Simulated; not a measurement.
# In2NBr, r2SCAN: a self-consistent calculation at fixed positions

Program: an electronic-structure code (development build), plane waves with its own PAW datasets. The cell is a known structure type with other elements put in, at an estimated volume. It was generated, and needn't be a real material.

## Input

Lengths are in Å, energies in eV and positions fractional. Keys for the starting density, mixing and convergence are left out.

```yaml
crystal:
  lattice:
    - [3.801204, 0.0, 0.0]
    - [-1.900602, 3.291941, 0.0]
    - [0.0, -2.194624, 7.03647]
  atoms:
    - { symbol: In, position: [0.2277, 0.4554, 0.6831] }
    - { symbol: In, position: [0.7723, 0.5446, 0.3169] }
    - { symbol: "N", position: [0.5, 0.0, 0.5] }
    - { symbol: Br, position: [0.0, 0.0, 0.0] }
kpoints:
  mp_grid: { grid: [6, 6, 3], shift: [0.0, 0.5, 0.5] }
magnetization:
  spin_polarized: false
scf:
  occupations: { method: gaussian, width: 0.0281 }
  lower_state_search: "off"
hamiltonian:
  pseudopotentials: { kind: paw }
  xc: r2scan
basis:
  ecutwfc: 500
```

## Result

- Free energy: -14400.9247 eV per cell, -3600.2312 eV per atom (its zero depends on the PAW datasets)
- Energy extrapolated to zero smearing: -14400.9242 eV per cell
- Valence electrons: 38
- k-points at the start of the run: 33
- Spin: not polarised

Electrons near each atom are the smooth valence density's integral over a sphere (radii in Å: In 1.40, N 1.02, Br 1.40). The spheres may overlap, only waves up to 11 Å⁻¹ are summed, and the values aren't ionic charges.

| Atom | Electrons |
|---|---|
| In 1 | 11.26 |
| In 2 | 11.26 |
| N 3 | 4.54 |
| Br 4 | 6.08 |

Long-wave Fourier components of the smooth valence density, as its integral over the cell times exp(-iG·r), in electrons:

| h k l | d, Å | Re | Im |
|---|---|---|---|
| 0 0 1 | 7.037 | -8.11 | 0.00 |
| 0 0 2 | 3.518 | -3.78 | 0.00 |
| 0 1 -1 | 3.253 | 1.85 | 0.00 |
| 1 0 0 | 3.253 | 1.85 | 0.00 |
| 1 -1 0 | 3.253 | 1.85 | 0.00 |
| 0 1 0 | 3.143 | -8.38 | 0.00 |
| 1 0 -1 | 3.143 | -8.38 | 0.00 |
| 1 -1 1 | 3.143 | -8.38 | 0.00 |
| 0 1 -2 | 2.793 | 17.7 | 0.00 |
| 1 0 1 | 2.793 | 17.7 | 0.00 |
| 1 -1 -1 | 2.793 | 17.7 | 0.00 |
| 0 1 1 | 2.596 | 7.64 | 0.00 |
| 1 0 -2 | 2.596 | 7.65 | 0.00 |
| 1 -1 2 | 2.596 | 7.65 | 0.00 |

This state isn't known to be the ground state.
